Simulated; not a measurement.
# Si2, PBEsol: a self-consistent calculation at fixed positions

Program: an electronic-structure code (development build), plane waves with its own PAW datasets. The system is an isolated atom, molecule or cluster in a periodic box.

## Input

Lengths are in Å, energies in eV and positions fractional. Keys for the starting density, mixing and convergence are left out.

```yaml
crystal:
  lattice:
    - [10.758199, 0.0, 0.0]
    - [0.0, 10.464571, 0.0]
    - [0.0, 0.0, 10.062497]
  atoms:
    - { symbol: Si, position: [0.443331854, 0.561523099, 0.540698596], spin: 1.0 }
    - { symbol: Si, position: [0.556668146, 0.438476901, 0.459301404], spin: 1.0 }
kpoints:
  mp_grid: { grid: [1, 1, 1], shift: [0.0, 0.0, 0.0] }
magnetization:
  spin_polarized: true
scf:
  occupations: { method: fermi_dirac }
hamiltonian:
  pseudopotentials: { kind: paw }
  xc: pbesol
basis:
  ecutwfc: 420
```

## Result

- Free energy: -1236.4446 eV per cell, -618.2223 eV per atom (its zero depends on the PAW datasets)
- Energy extrapolated to zero smearing: -1236.3732 eV per cell
- Valence electrons: 8
- k-points at the start of the run: 1
- Spin: collinear
- Total spin moment of the cell: about 2.0 μB

Electrons near each atom are the smooth valence density's integral over a sphere (radii in Å: Si 1.40). The spheres may overlap, only waves up to 11 Å⁻¹ are summed, and the values aren't ionic charges. The spin moments are the program's own, from other spheres that don't overlap.

| Atom | Electrons | Spin moment, μB |
|---|---|---|
| Si 1 | 3.18 | 0.21 |
| Si 2 | 3.18 | 0.21 |

Long-wave Fourier components of the smooth valence density, as its integral over the cell times exp(-iG·r), in electrons:

| h k l | d, Å | Re | Im |
|---|---|---|---|
| 1 0 0 | 10.758 | -6.76 | 0.00 |
| 0 1 0 | 10.465 | -6.64 | 0.00 |
| 0 0 1 | 10.062 | -6.86 | 0.00 |
| 1 1 0 | 7.501 | 6.42 | 0.00 |
| 1 -1 0 | 7.501 | 4.84 | 0.00 |
| 1 0 1 | 7.349 | 6.34 | 0.00 |
| 1 0 -1 | 7.349 | 5.28 | 0.00 |
| 0 1 1 | 7.253 | 5.14 | 0.00 |
| 0 1 -1 | 7.253 | 6.28 | 0.00 |
| 1 1 1 | 6.014 | -5.48 | 0.00 |
| 1 1 -1 | 6.014 | -5.57 | 0.00 |
| 1 -1 1 | 6.014 | -5.07 | 0.00 |
| 1 -1 -1 | 6.014 | -3.27 | 0.00 |
| 2 0 0 | 5.379 | 4.04 | 0.00 |

This state isn't known to be the ground state.
